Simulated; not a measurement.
# O7Ca3Mn2, PBE: a self-consistent calculation at fixed positions

Program: an electronic-structure code (development build), plane waves with its own PAW datasets. The cell is strained, with displaced atoms. It was generated, and needn't be a real material.

## Input

Lengths are in Å, energies in eV and positions fractional. Keys for the starting density, mixing and convergence are left out.

```yaml
crystal:
  lattice:
    - [-0.005921, 3.755648, -0.077006]
    - [3.824417, -0.005921, -0.009168]
    - [1.933418, 2.077888, -10.228328]
  atoms:
    - { symbol: O, position: [0.893323, 0.030476, 0.983835] }
    - { symbol: Ca, position: [0.312867, 0.325581, 0.36657] }
    - { symbol: Ca, position: [0.742791, 0.649777, 0.619878] }
    - { symbol: O, position: [0.652279, 0.113071, 0.80737] }
    - { symbol: O, position: [0.158212, 0.581252, 0.810467] }
    - { symbol: O, position: [0.404909, 0.001715, 0.168817] }
    - { symbol: O, position: [0.887963, 0.433952, 0.172804] }
    - { symbol: Mn, position: [0.166901, 0.07264, 0.797094] }
    - { symbol: Mn, position: [0.922812, 0.944639, 0.182569] }
    - { symbol: O, position: [0.177941, 0.225494, 0.605155] }
    - { symbol: O, position: [0.7382, 0.889052, 0.416494] }
    - { symbol: Ca, position: [0.495577, 0.550604, 0.001039] }
kpoints:
  mp_grid: { grid: [5, 5, 2], shift: [0.5, 0.0, 0.5] }
magnetization:
  spin_polarized: false
scf:
  occupations: { method: fermi_dirac }
  lower_state_search: "off"
hamiltonian:
  pseudopotentials: { kind: paw }
  xc: pbe
basis:
  ecutwfc: 420
```

## Result

- Free energy: -17227.2209 eV per cell, -1435.6017 eV per atom (its zero depends on the PAW datasets)
- Energy extrapolated to zero smearing: -17227.0398 eV per cell
- Valence electrons: 102
- k-points at the start of the run: 25
- Spin: not polarised

Electrons near each atom are the smooth valence density's integral over a sphere (radii in Å: O 0.95, Ca 1.40, Mn 1.40). The spheres may overlap, only waves up to 11 Å⁻¹ are summed, and the values aren't ionic charges.

| Atom | Electrons |
|---|---|
| O 1 | 5.60 |
| Ca 2 | 8.42 |
| Ca 3 | 8.56 |
| O 4 | 5.66 |
| O 5 | 5.66 |
| O 6 | 5.69 |
| O 7 | 5.67 |
| Mn 8 | 15.64 |
| Mn 9 | 15.43 |
| O 10 | 5.60 |
| O 11 | 5.56 |
| Ca 12 | 8.49 |

Long-wave Fourier components of the smooth valence density, as its integral over the cell times exp(-iG·r), in electrons:

| h k l | d, Å | Re | Im |
|---|---|---|---|
| 0 0 1 | 10.179 | 12.3 | 1.93 |
| 0 0 2 | 5.089 | -16.1 | -3.87 |
| 0 1 1 | 3.762 | 11.1 | -1.02 |
| 0 1 0 | 3.755 | 17.4 | -5.18 |
| 1 0 1 | 3.718 | 14.3 | 0.63 |
| 1 0 0 | 3.665 | 11.7 | -0.23 |
| 0 0 3 | 3.393 | -15.4 | -5.12 |
| 1 0 2 | 3.342 | -0.37 | 1.70 |
| 0 1 2 | 3.339 | -6.18 | 6.77 |
| 0 1 -1 | 3.325 | 2.48 | 3.21 |
| 1 0 -1 | 3.230 | -7.03 | 0.79 |
| 1 0 3 | 2.817 | -21.6 | 6.51 |
| 0 1 3 | 2.794 | -23.2 | -4.89 |
| 0 1 -2 | 2.781 | -18.5 | 3.84 |

This state isn't known to be the ground state.
